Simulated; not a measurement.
# Np4, PBE: a self-consistent calculation at fixed positions

Program: an electronic-structure code (development build), plane waves with its own PAW datasets. The cell matches entry 9008586 of the Crystallography Open Database, at 1.000 times its volume per atom.

## Input

Lengths are in Å, energies in eV and positions fractional. Keys for the starting density, mixing and convergence are left out.

```yaml
crystal:
  lattice:
    - [4.897, 0.0, 0.0]
    - [0.0, 4.897, 0.0]
    - [0.0, 0.0, 3.388]
  atoms:
    - { symbol: Np, position: [0.0, 0.0, 0.0] }
    - { symbol: Np, position: [0.5, 0.5, 0.0] }
    - { symbol: Np, position: [0.0, 0.5, 0.625] }
    - { symbol: Np, position: [0.5, 0.0, 0.375] }
kpoints:
  mp_grid: { grid: [4, 4, 5], shift: [0.5, 0.5, 0.5] }
magnetization:
  spin_polarized: false
scf:
  occupations: { method: fermi_dirac, width: 0.0593 }
  lower_state_search: "off"
hamiltonian:
  pseudopotentials: { kind: paw }
  xc: pbe
basis:
  ecutwfc: 420
```

## Result

- Free energy: -58257.7290 eV per cell, -14564.4322 eV per atom (its zero depends on the PAW datasets)
- Energy extrapolated to zero smearing: -58257.6543 eV per cell
- Valence electrons: 60
- k-points at the start of the run: 9
- Spin: not polarised

Electrons near each atom are the smooth valence density's integral over a sphere (radii in Å: Np 1.40). The spheres may overlap, only waves up to 11 Å⁻¹ are summed, and the values aren't ionic charges.

| Atom | Electrons |
|---|---|
| Np 1 | 12.75 |
| Np 2 | 12.75 |
| Np 3 | 12.73 |
| Np 4 | 12.73 |

Long-wave Fourier components of the smooth valence density, as the integral over the cell of the density times exp(-iG·r), in electrons:

| h k l | d, Å | Re | Im |
|---|---|---|---|
| 1 1 0 | 3.463 | 0.03 | 0.00 |
| 1 -1 0 | 3.463 | 0.03 | 0.00 |
| 0 0 1 | 3.388 | 4.65 | 0.00 |
| 0 1 1 | 2.786 | 0.00 | -8.33 |
| 0 1 -1 | 2.786 | 0.00 | 8.33 |
| 1 0 1 | 2.786 | 0.00 | 8.33 |
| 1 0 -1 | 2.786 | 0.00 | -8.33 |
| 0 2 0 | 2.449 | 18.0 | 0.00 |
| 2 0 0 | 2.449 | 18.0 | 0.00 |
| 1 1 1 | 2.422 | 14.9 | 0.00 |
| 1 1 -1 | 2.422 | 14.9 | 0.00 |
| 1 -1 1 | 2.422 | 14.9 | 0.00 |
| 1 -1 -1 | 2.422 | 14.9 | 0.00 |
| 0 2 1 | 1.984 | 1.60 | 0.00 |

This state isn't known to be the ground state.
